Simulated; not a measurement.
# OsLaO3, r2SCAN with spin-orbit coupling: a self-consistent calculation at fixed positions

Program: an electronic-structure code (development build), plane waves with its own PAW datasets. The cell is a known structure type with other elements put in, then strained and with its atoms displaced. It was generated, and needn't be a real material.

## Input

Lengths are in Å, energies in eV and positions fractional. Keys for the starting density, mixing and convergence are left out.

```yaml
crystal:
  lattice:
    - [3.797164, 0.077348, 0.013464]
    - [0.077348, 3.887456, 0.007985]
    - [0.014006, 0.008307, 3.889869]
  atoms:
    - { symbol: Os, position: [0.009588, 0.022885, 0.997138], spin: 2, spin_axis: [0.0036, 0.00214, 0.99999] }
    - { symbol: La, position: [0.505728, 0.475918, 0.499461] }
    - { symbol: O, position: [0.999007, 0.984512, 0.502781] }
    - { symbol: O, position: [0.473432, 0.020475, 0.013336] }
    - { symbol: O, position: [0.995547, 0.471936, 0.007948] }
kpoints:
  mp_grid: { grid: [5, 5, 5], shift: [0.0, 0.5, 0.5] }
magnetization:
  noncollinear: true
  spin_orbit: true
scf:
  occupations: { method: fermi_dirac }
hamiltonian:
  pseudopotentials: { kind: paw_fr }
  xc: r2scan
basis:
  ecutwfc: 500
```

## Result

- Free energy: -19329.8549 eV per cell, -3865.9710 eV per atom (its zero depends on the PAW datasets)
- Energy extrapolated to zero smearing: -19329.8151 eV per cell
- Valence electrons: 45
- k-points at the start of the run: 125
- Spin: spinor wavefunctions, with every site's spin moment under 0.01 μB

Electrons near each atom are the smooth valence density's integral over a sphere (radii in Å: Os 1.40, La 1.40, O 0.95). The spheres may overlap, only waves up to 11 Å⁻¹ are summed, and the values aren't ionic charges.

| Atom | Electrons |
|---|---|
| Os 1 | 16.52 |
| La 2 | 8.21 |
| O 3 | 5.88 |
| O 4 | 5.98 |
| O 5 | 5.97 |

Long-wave Fourier components of the smooth valence density, as its integral over the cell times exp(-iG·r), in electrons:

| h k l | d, Å | Re | Im |
|---|---|---|---|
| 0 0 1 | 3.890 | 10.5 | -0.41 |
| 0 1 0 | 3.885 | 10.5 | -3.52 |
| 1 0 0 | 3.795 | 10.5 | -1.09 |
| 1 1 0 | 2.771 | 7.43 | -1.85 |
| 0 1 1 | 2.754 | 7.31 | -2.28 |
| 0 1 -1 | 2.743 | 7.38 | -2.46 |
| 1 0 1 | 2.726 | 7.33 | -0.84 |
| 1 0 -1 | 2.707 | 7.31 | -1.58 |
| 1 -1 0 | 2.662 | 7.12 | -0.92 |
| 1 1 1 | 2.265 | -6.46 | -2.16 |
| 1 1 -1 | 2.248 | -6.36 | -3.42 |
| 1 -1 1 | 2.199 | -6.02 | 1.33 |
| 1 -1 -1 | 2.194 | -5.87 | 0.08 |
| 0 0 2 | 1.945 | 14.8 | -0.69 |

This state isn't known to be the ground state.
